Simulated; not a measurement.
# AgS2CrSn, a composed functional: a self-consistent calculation at fixed positions

Program: an electronic-structure code (development build), plane waves with its own PAW datasets. The cell is a crystal's, with a point defect. It was generated, and needn't be a real material.

## Input

Lengths are in Å, energies in eV and positions fractional. Keys for the starting density, mixing and convergence are left out.

```yaml
crystal:
  lattice:
    - [1.911526, 3.35782, -0.06448]
    - [-1.850088, 3.322349, 0.009604]
    - [-0.165802, -2.288871, 7.438046]
  atoms:
    - { symbol: Ag, position: [0.031605, 0.938585, 0.981583] }
    - { symbol: S, position: [0.187684, 0.069302, 0.4401] }
    - { symbol: S, position: [0.303887, 0.200149, 0.779377] }
    - { symbol: Cr, position: [0.91403, 0.789655, 0.540762] }
    - { symbol: Sn, position: [0.470987, 0.367605, 0.265054] }
kpoints:
  mp_grid: { grid: [6, 6, 3], shift: [0.0, 0.5, 0.0] }
magnetization:
  spin_polarized: false
scf:
  occupations: { method: fermi_dirac, width: 0.0278 }
  lower_state_search: "off"
hamiltonian:
  pseudopotentials: { kind: paw }
  xc:
    exchange: { pbe: { weight: 1.0, kappa: 0.664, mu: 0.2649 } }
    correlation: lyp
basis:
  ecutwfc: 420
```

## Result

- Free energy: -18878.5646 eV per cell, -3775.7129 eV per atom (its zero depends on the PAW datasets)
- Energy extrapolated to zero smearing: -18878.5558 eV per cell
- Valence electrons: 59
- k-points at the start of the run: 54
- Spin: not polarised

Electrons near each atom are the smooth valence density's integral over a sphere (radii in Å: Ag 1.40, S 1.32, Cr 1.40, Sn 1.40). The spheres may overlap, only waves up to 11 Å⁻¹ are summed, and the values aren't ionic charges.

| Atom | Electrons |
|---|---|
| Ag 1 | 18.01 |
| S 2 | 5.82 |
| S 3 | 5.29 |
| Cr 4 | 13.50 |
| Sn 5 | 12.38 |

Long-wave Fourier components of the smooth valence density, as its integral over the cell times exp(-iG·r), in electrons:

| h k l | d, Å | Re | Im |
|---|---|---|---|
| 0 0 1 | 7.415 | -0.08 | -3.91 |
| 0 0 2 | 3.707 | 13.1 | 3.65 |
| 1 1 -1 | 3.310 | 11.5 | 2.15 |
| 1 0 0 | 3.246 | 13.2 | -4.70 |
| 0 1 0 | 3.228 | 12.5 | 4.10 |
| 1 0 -1 | 3.202 | 5.11 | -16.0 |
| 1 1 0 | 3.184 | 11.6 | 16.3 |
| 0 1 -1 | 3.099 | 14.8 | -10.5 |
| 1 1 -2 | 2.883 | 3.40 | -2.30 |
| 0 1 1 | 2.839 | 1.00 | 3.98 |
| 1 0 1 | 2.788 | 2.97 | 4.53 |
| 1 0 -2 | 2.706 | 21.1 | 5.54 |
| 1 1 1 | 2.650 | 16.0 | -9.71 |
| 0 1 -2 | 2.593 | 12.2 | 15.7 |

This state isn't known to be the ground state.
